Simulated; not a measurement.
# SrGaHSi, r2SCAN: a self-consistent calculation at fixed positions

Program: an electronic-structure code (development build), plane waves with its own PAW datasets. The cell matches entry 4124020 of the Crystallography Open Database, at 0.987 times its volume per atom.

## Input

Lengths are in Å, energies in eV and positions fractional. Keys for the starting density, mixing and convergence are left out.

```yaml
crystal:
  lattice:
    - [2.08458, 3.610598, 0.0]
    - [-2.08458, 3.610598, 0.0]
    - [0.0, 0.0, 4.979877]
  atoms:
    - { symbol: Sr, position: [0.0, 0.0, 0.0] }
    - { symbol: Ga, position: [0.6667, 0.6666, 0.5494] }
    - { symbol: H, position: [0.6667, 0.6666, 0.9031] }
    - { symbol: Si, position: [0.3333, 0.3334, 0.4444] }
kpoints:
  mp_grid: { grid: [5, 5, 4], shift: [0.0, 0.0, 0.0] }
magnetization:
  spin_polarized: false
scf:
  occupations: { method: cold, width: 0.0189 }
  lower_state_search: "off"
hamiltonian:
  pseudopotentials: { kind: paw }
  xc: r2scan
basis:
  ecutwfc: 500
```

## Result

- Free energy: -8002.4125 eV per cell, -2000.6031 eV per atom (its zero depends on the PAW datasets)
- Energy extrapolated to zero smearing: -8002.4125 eV per cell
- Valence electrons: 28
- k-points at the start of the run: 33
- Spin: not polarised

Electrons near each atom are the smooth valence density's integral over a sphere (radii in Å: Sr 1.40, Ga 1.40, H 0.66, Si 1.40). The spheres may overlap, only waves up to 11 Å⁻¹ are summed, and the values aren't ionic charges.

| Atom | Electrons |
|---|---|
| Sr 1 | 8.03 |
| Ga 2 | 12.30 |
| H 3 | 0.70 |
| Si 4 | 3.38 |

Long-wave Fourier components of the smooth valence density, as its integral over the cell times exp(-iG·r), in electrons:

| h k l | d, Å | Re | Im |
|---|---|---|---|
| 0 0 1 | 4.980 | -5.18 | 3.01 |
| 0 1 0 | 3.611 | -0.71 | 7.81 |
| 1 1 0 | 3.611 | -0.71 | -7.81 |
| 1 0 0 | 3.611 | -0.71 | 7.81 |
| 0 1 1 | 2.923 | 5.86 | -7.45 |
| 0 1 -1 | 2.923 | 12.0 | -4.68 |
| 1 1 1 | 2.923 | 12.0 | 4.69 |
| 1 1 -1 | 2.923 | 5.85 | 7.45 |
| 1 0 1 | 2.923 | 5.85 | -7.45 |
| 1 0 -1 | 2.923 | 12.0 | -4.69 |
| 0 0 2 | 2.490 | 10.8 | -3.85 |
| 1 2 0 | 2.085 | 10.2 | 0.00 |
| 1 -1 0 | 2.085 | 10.2 | 0.00 |
| 2 1 0 | 2.085 | 10.2 | 0.00 |

This state isn't known to be the ground state.
